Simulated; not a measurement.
# GaMn3N, a composed functional: a self-consistent calculation at fixed positions

Program: an electronic-structure code (development build), plane waves with its own PAW datasets. The cell is a known structure type with other elements put in, at an estimated volume. It was generated, and needn't be a real material.

## Input

Lengths are in Å, energies in eV and positions fractional. Keys for the starting density, mixing and convergence are left out.

```yaml
crystal:
  lattice:
    - [3.994521, 0.0, 0.0]
    - [0.0, 3.994521, 0.0]
    - [0.0, 0.0, 3.994521]
  atoms:
    - { symbol: Ga, position: [0.0, 0.0, 0.0] }
    - { symbol: Mn, position: [0.0, 0.5, 0.5] }
    - { symbol: Mn, position: [0.5, 0.0, 0.5] }
    - { symbol: Mn, position: [0.5, 0.5, 0.0] }
    - { symbol: "N", position: [0.5, 0.5, 0.5] }
kpoints:
  mp_grid: { grid: [5, 5, 5], shift: [0.5, 0.5, 0.5] }
magnetization:
  spin_polarized: false
scf:
  occupations: { method: gaussian, width: 0.2259 }
  lower_state_search: "off"
hamiltonian:
  pseudopotentials: { kind: paw }
  xc: { exchange: { pbe: 0.51, slater: 0.49 }, correlation: lyp }
basis:
  ecutwfc: 420
```

## Result

- Free energy: -15679.8150 eV per cell, -3135.9630 eV per atom (its zero depends on the PAW datasets)
- Energy extrapolated to zero smearing: -15679.6806 eV per cell
- Valence electrons: 63
- k-points at the start of the run: 10
- Spin: not polarised

Electrons near each atom are the smooth valence density's integral over a sphere (radii in Å: Ga 1.40, Mn 1.40, N 1.02). The spheres may overlap, only waves up to 11 Å⁻¹ are summed, and the values aren't ionic charges.

| Atom | Electrons |
|---|---|
| Ga 1 | 11.93 |
| Mn 2 | 14.73 |
| Mn 3 | 14.73 |
| Mn 4 | 14.73 |
| N 5 | 5.03 |

Long-wave Fourier components of the smooth valence density, as its integral over the cell times exp(-iG·r), in electrons:

| h k l | d, Å | Re | Im |
|---|---|---|---|
| 0 0 1 | 3.994 | -5.56 | 0.00 |
| 0 1 0 | 3.994 | -5.56 | 0.00 |
| 1 0 0 | 3.994 | -5.56 | 0.00 |
| 0 1 1 | 2.825 | 1.88 | 0.00 |
| 0 1 -1 | 2.825 | 1.88 | 0.00 |
| 1 0 1 | 2.825 | 1.88 | 0.00 |
| 1 0 -1 | 2.825 | 1.88 | 0.00 |
| 1 1 0 | 2.825 | 1.88 | 0.00 |
| 1 -1 0 | 2.825 | 1.88 | 0.00 |
| 1 1 1 | 2.306 | 30.8 | 0.00 |
| 1 1 -1 | 2.306 | 30.8 | 0.00 |
| 1 -1 1 | 2.306 | 30.8 | 0.00 |
| 1 -1 -1 | 2.306 | 30.8 | 0.00 |
| 0 0 2 | 1.997 | 31.4 | 0.00 |

This state isn't known to be the ground state.
